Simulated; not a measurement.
# Cr8Tb2, PBE: a self-consistent calculation at fixed positions

Program: an electronic-structure code (development build), plane waves with its own PAW datasets. The cell is a known structure type with other elements put in, at an estimated volume. It was generated, and needn't be a real material.

## Input

Lengths are in Å, energies in eV and positions fractional. Keys for the starting density, mixing and convergence are left out.

```yaml
crystal:
  lattice:
    - [0.0, 8.21194721, 0.0]
    - [4.1059736, 0.0, 0.0]
    - [2.0529868, 2.0529868, -4.97237147]
  atoms:
    - { symbol: Cr, position: [0.19, 0.38, 0.24] }
    - { symbol: Cr, position: [0.69, 0.38, 0.24] }
    - { symbol: Cr, position: [0.31, 0.62, 0.76] }
    - { symbol: Cr, position: [0.81, 0.62, 0.76] }
    - { symbol: Tb, position: [0.0, 0.0, 0.0] }
    - { symbol: Tb, position: [0.5, 0.0, 0.0] }
    - { symbol: Cr, position: [0.375, 0.25, 0.5] }
    - { symbol: Cr, position: [0.875, 0.25, 0.5] }
    - { symbol: Cr, position: [0.125, 0.75, 0.5] }
    - { symbol: Cr, position: [0.625, 0.75, 0.5] }
kpoints:
  mp_grid: { grid: [3, 5, 4], shift: [0.5, 0.0, 0.0] }
magnetization:
  spin_polarized: false
scf:
  occupations: { method: fermi_dirac }
hamiltonian:
  pseudopotentials: { kind: paw }
  xc: pbe
basis:
  ecutwfc: 420
```

## Result

- Free energy: -46894.4928 eV per cell, -4689.4493 eV per atom (its zero depends on the PAW datasets)
- Energy extrapolated to zero smearing: -46893.4980 eV per cell
- Valence electrons: 150
- k-points at the start of the run: 31
- Spin: not polarised

Electrons near each atom are the smooth valence density's integral over a sphere (radii in Å: Cr 1.40, Tb 1.40). The spheres may overlap, only waves up to 11 Å⁻¹ are summed, and the values aren't ionic charges.

| Atom | Electrons |
|---|---|
| Cr 1 | 13.70 |
| Cr 2 | 13.70 |
| Cr 3 | 13.70 |
| Cr 4 | 13.70 |
| Tb 5 | 16.88 |
| Tb 6 | 16.88 |
| Cr 7 | 13.56 |
| Cr 8 | 13.56 |
| Cr 9 | 13.56 |
| Cr 10 | 13.56 |

Long-wave Fourier components of the smooth valence density, as its integral over the cell times exp(-iG·r), in electrons:

| h k l | d, Å | Re | Im |
|---|---|---|---|
| 0 0 1 | 4.972 | -13.9 | 0.00 |
| 2 0 0 | 3.795 | -4.16 | 0.00 |
| 2 0 1 | 3.795 | -4.16 | 0.00 |
| 0 1 0 | 3.795 | -4.15 | 0.00 |
| 0 1 1 | 3.795 | -4.15 | 0.00 |
| 2 1 1 | 2.903 | 22.7 | 0.00 |
| 2 -1 0 | 2.903 | 22.7 | 0.00 |
| 2 0 -1 | 2.579 | 42.0 | 0.00 |
| 2 0 2 | 2.579 | 42.0 | 0.00 |
| 0 1 2 | 2.579 | 42.0 | 0.00 |
| 0 1 -1 | 2.579 | 42.0 | 0.00 |
| 2 1 0 | 2.507 | 54.5 | 0.00 |
| 2 -1 -1 | 2.507 | 54.5 | 0.00 |
| 2 1 2 | 2.507 | 54.5 | 0.00 |

This state isn't known to be the ground state.
